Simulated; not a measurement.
# Ba2CuBrO2, a composed functional: a self-consistent calculation at fixed positions

Program: an electronic-structure code (development build), plane waves with its own PAW datasets. The cell is strained, with displaced atoms. It was generated, and needn't be a real material.

## Input

Lengths are in Å, energies in eV and positions fractional. Keys for the starting density, mixing and convergence are left out.

```yaml
crystal:
  lattice:
    - [4.195016, 0.055096, -0.005846]
    - [-2.049794, 3.678882, 0.012038]
    - [-2.094993, 1.232037, 9.77073]
  atoms:
    - { symbol: Ba, position: [0.750745, 0.257159, 0.246447] }
    - { symbol: Ba, position: [0.254986, 0.765745, 0.757234] }
    - { symbol: Cu, position: [0.50311, 0.49572, 0.501907] }
    - { symbol: Br, position: [0.999557, 0.001962, 0.997407] }
    - { symbol: O, position: [0.424682, 0.550073, 0.311566] }
    - { symbol: O, position: [0.560248, 0.446885, 0.679934] }
kpoints:
  mp_grid: { grid: [5, 5, 2], shift: [0.5, 0.0, 0.5] }
magnetization:
  spin_polarized: false
scf:
  occupations: { method: fermi_dirac, width: 0.0835 }
  lower_state_search: "off"
hamiltonian:
  pseudopotentials: { kind: paw }
  xc: { exchange: { rpbe: 0.89, pbe: 0.11 }, correlation: lyp }
basis:
  ecutwfc: 420
```

## Result

- Free energy: -22472.5123 eV per cell, -3745.4187 eV per atom (its zero depends on the PAW datasets)
- Energy extrapolated to zero smearing: -22472.5123 eV per cell
- Valence electrons: 58
- k-points at the start of the run: 25
- Spin: not polarised

Electrons near each atom are the smooth valence density's integral over a sphere (radii in Å: Ba 1.40, Cu 1.40, Br 1.40, O 0.95). The spheres may overlap, only waves up to 11 Å⁻¹ are summed, and the values aren't ionic charges.

| Atom | Electrons |
|---|---|
| Ba 1 | 7.43 |
| Ba 2 | 7.41 |
| Cu 3 | 19.25 |
| Br 4 | 6.17 |
| O 5 | 5.68 |
| O 6 | 5.73 |

Long-wave Fourier components of the smooth valence density, as its integral over the cell times exp(-iG·r), in electrons:

| h k l | d, Å | Re | Im |
|---|---|---|---|
| 0 0 1 | 9.765 | -16.1 | 0.17 |
| 0 0 2 | 4.882 | 1.85 | -0.34 |
| 0 1 0 | 3.674 | -21.2 | -0.59 |
| 1 0 0 | 3.662 | -21.2 | -0.12 |
| 0 1 1 | 3.596 | 17.1 | 1.27 |
| 1 -1 -1 | 3.585 | -21.5 | 0.40 |
| 1 0 -1 | 3.579 | 17.8 | 0.03 |
| 1 -1 0 | 3.501 | 17.6 | -0.85 |
| 0 1 -1 | 3.300 | 27.6 | -0.02 |
| 1 0 1 | 3.296 | 26.5 | -0.65 |
| 0 0 3 | 3.255 | -3.43 | 1.49 |
| 1 -1 -2 | 3.244 | 26.3 | 0.20 |
| 0 1 2 | 3.139 | -8.49 | 0.34 |
| 1 0 -2 | 3.123 | -9.07 | -0.18 |

This state isn't known to be the ground state.
